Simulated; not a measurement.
# NiPbSi2Tm, r2SCAN: a self-consistent calculation at fixed positions

Program: an electronic-structure code (development build), plane waves with its own PAW datasets. The cell is a crystal's, with a point defect. It was generated, and needn't be a real material.

## Input

Lengths are in Å, energies in eV and positions fractional. Keys for the starting density, mixing and convergence are left out.

```yaml
crystal:
  lattice:
    - [0.161512, 4.271723, 0.041033]
    - [4.121251, 0.161512, 0.054364]
    - [2.075294, 2.166736, -5.271841]
  atoms:
    - { symbol: Ni, position: [0.785048, 0.276, 0.472193] }
    - { symbol: Pb, position: [0.196975, 0.746862, 0.505425] }
    - { symbol: Si, position: [0.366464, 0.366684, 0.232739] }
    - { symbol: Si, position: [0.612341, 0.594197, 0.771544] }
    - { symbol: Tm, position: [0.02377, 0.991273, 0.984185] }
kpoints:
  mp_grid: { grid: [5, 5, 4], shift: [0.0, 0.5, 0.5] }
magnetization:
  spin_polarized: false
scf:
  occupations: { method: fermi_dirac }
  lower_state_search: standard
hamiltonian:
  pseudopotentials: { kind: paw }
  xc: r2scan
basis:
  ecutwfc: 500
```

## Result

- Free energy: -31965.9992 eV per cell, -6393.1998 eV per atom (its zero depends on the PAW datasets)
- Energy extrapolated to zero smearing: -31965.8439 eV per cell
- Valence electrons: 63
- k-points at the start of the run: 50
- Spin: not polarised

Electrons near each atom are the smooth valence density's integral over a sphere (radii in Å: Ni 1.38, Pb 1.40, Si 1.40, Tm 1.40). The spheres may overlap, only waves up to 11 Å⁻¹ are summed, and the values aren't ionic charges.

| Atom | Electrons |
|---|---|
| Ni 1 | 17.71 |
| Pb 2 | 12.46 |
| Si 3 | 3.58 |
| Si 4 | 3.56 |
| Tm 5 | 20.88 |

Long-wave Fourier components of the smooth valence density, as its integral over the cell times exp(-iG·r), in electrons:

| h k l | d, Å | Re | Im |
|---|---|---|---|
| 0 0 1 | 5.318 | -6.81 | -0.49 |
| 1 0 0 | 3.980 | 21.5 | 3.05 |
| 1 0 1 | 3.932 | 11.5 | -7.28 |
| 0 1 0 | 3.867 | 12.4 | -4.98 |
| 0 1 1 | 3.804 | 14.5 | 8.29 |
| 1 1 1 | 3.079 | -2.56 | 0.97 |
| 1 -1 0 | 2.852 | -3.39 | -4.64 |
| 1 0 -1 | 2.749 | 8.03 | -9.27 |
| 0 1 -1 | 2.718 | 20.5 | 4.92 |
| 1 0 2 | 2.702 | 15.7 | 7.08 |
| 1 1 0 | 2.701 | 33.2 | -3.95 |
| 0 0 2 | 2.659 | 31.5 | 6.91 |
| 0 1 2 | 2.653 | 17.6 | -2.24 |
| 1 1 2 | 2.629 | 33.7 | 2.89 |

This state isn't known to be the ground state.
